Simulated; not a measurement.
# HfF3, BLYP: a self-consistent calculation at fixed positions

Program: an electronic-structure code (development build), plane waves with its own PAW datasets. The system is an isolated atom, molecule or cluster in a periodic box.

## Input

Lengths are in Å, energies in eV and positions fractional. Keys for the starting density, mixing and convergence are left out.

```yaml
crystal:
  lattice:
    - [14.914151, 0.0, 0.0]
    - [0.0, 14.914151, 0.0]
    - [0.0, 0.0, 14.914151]
  atoms:
    - { symbol: Hf, position: [0.5, 0.5, 0.5] }
    - { symbol: F, position: [0.659838601, 0.5, 0.5] }
    - { symbol: F, position: [0.420080699, 0.638424289, 0.5] }
    - { symbol: F, position: [0.420080699, 0.361575711, 0.5] }
kpoints:
  mp_grid: { grid: [1, 1, 1], shift: [0.0, 0.0, 0.0] }
magnetization:
  spin_polarized: false
scf:
  occupations: { method: fermi_dirac, width: 0.0945 }
  lower_state_search: "off"
hamiltonian:
  pseudopotentials: { kind: paw }
  xc: blyp
basis:
  ecutwfc: 420
```

## Result

- Free energy: -18176.5530 eV per cell, -4544.1383 eV per atom (its zero depends on the PAW datasets)
- Energy extrapolated to zero smearing: -18176.4875 eV per cell
- Valence electrons: 47
- k-points at the start of the run: 1
- Spin: not polarised

Electrons near each atom are the smooth valence density's integral over a sphere (radii in Å: Hf 1.40, F 0.96). The spheres may overlap, only waves up to 11 Å⁻¹ are summed, and the values aren't ionic charges.

| Atom | Electrons |
|---|---|
| Hf 1 | 23.29 |
| F 2 | 6.54 |
| F 3 | 6.54 |
| F 4 | 6.54 |

Long-wave Fourier components of the smooth valence density, as its integral over the cell times exp(-iG·r), in electrons:

| h k l | d, Å | Re | Im |
|---|---|---|---|
| 0 0 1 | 14.914 | -46.3 | 0.00 |
| 0 1 0 | 14.914 | -41.1 | 0.00 |
| 1 0 0 | 14.914 | -41.1 | -0.87 |
| 0 1 1 | 10.546 | 40.4 | 0.00 |
| 0 1 -1 | 10.546 | 40.4 | 0.00 |
| 1 0 1 | 10.546 | 40.4 | 0.85 |
| 1 0 -1 | 10.546 | 40.4 | 0.85 |
| 1 1 0 | 10.546 | 36.0 | -1.61 |
| 1 -1 0 | 10.546 | 36.0 | -1.61 |
| 1 1 1 | 8.611 | -35.4 | 1.59 |
| 1 1 -1 | 8.611 | -35.4 | 1.59 |
| 1 -1 1 | 8.611 | -35.4 | 1.59 |
| 1 -1 -1 | 8.611 | -35.4 | 1.59 |
| 0 0 2 | 7.457 | 44.1 | 0.00 |

This state isn't known to be the ground state.
